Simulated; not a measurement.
# LuH2, PBE: a self-consistent calculation at fixed positions

Program: an electronic-structure code (development build), plane waves with its own PAW datasets. The cell is a known structure type with other elements put in, then strained and with its atoms displaced. It was generated, and needn't be a real material.

## Input

Lengths are in Å, energies in eV and positions fractional. Keys for the starting density, mixing and convergence are left out.

```yaml
crystal:
  lattice:
    - [0.009959, 2.482904, 2.476735]
    - [2.487721, 0.025115, 2.461579]
    - [2.51342, 2.493447, -0.000584]
  atoms:
    - { symbol: Lu, position: [0.9931, 0.006222, 0.026474] }
    - { symbol: H, position: [0.226036, 0.222269, 0.324816] }
    - { symbol: H, position: [0.749171, 0.761159, 0.740488] }
kpoints:
  mp_grid: { grid: [6, 6, 6], shift: [0.5, 0.0, 0.5] }
magnetization:
  spin_polarized: false
scf:
  occupations: { method: fermi_dirac }
  lower_state_search: "off"
hamiltonian:
  pseudopotentials: { kind: paw }
  xc: pbe
basis:
  ecutwfc: 420
```

## Result

- Free energy: -14766.0407 eV per cell, -4922.0136 eV per atom (its zero depends on the PAW datasets)
- Energy extrapolated to zero smearing: -14766.0277 eV per cell
- Valence electrons: 27
- k-points at the start of the run: 108
- Spin: not polarised

Electrons near each atom are the smooth valence density's integral over a sphere (radii in Å: Lu 1.40, H 0.66). The spheres may overlap, only waves up to 11 Å⁻¹ are summed, and the values aren't ionic charges.

| Atom | Electrons |
|---|---|
| Lu 1 | 23.02 |
| H 2 | 0.72 |
| H 3 | 0.72 |

Long-wave Fourier components of the smooth valence density, as its integral over the cell times exp(-iG·r), in electrons:

| h k l | d, Å | Re | Im |
|---|---|---|---|
| 0 0 1 | 2.878 | 16.1 | -2.69 |
| 1 1 1 | 2.877 | 16.6 | -2.71 |
| 1 0 0 | 2.862 | 16.8 | 0.73 |
| 0 1 0 | 2.838 | 16.8 | -0.64 |
| 0 1 1 | 2.495 | 13.7 | -2.92 |
| 1 0 1 | 2.475 | 13.8 | -1.70 |
| 1 1 0 | 2.469 | 13.9 | -0.10 |
| 1 1 2 | 1.770 | 11.1 | -3.74 |
| 1 0 -1 | 1.761 | 11.3 | 2.47 |
| 2 1 1 | 1.754 | 11.5 | -1.28 |
| 1 2 1 | 1.750 | 11.3 | -2.17 |
| 1 -1 0 | 1.745 | 11.5 | 0.91 |
| 0 1 -1 | 1.743 | 11.3 | 1.55 |
| 0 1 2 | 1.510 | 8.26 | -3.22 |

This state isn't known to be the ground state.
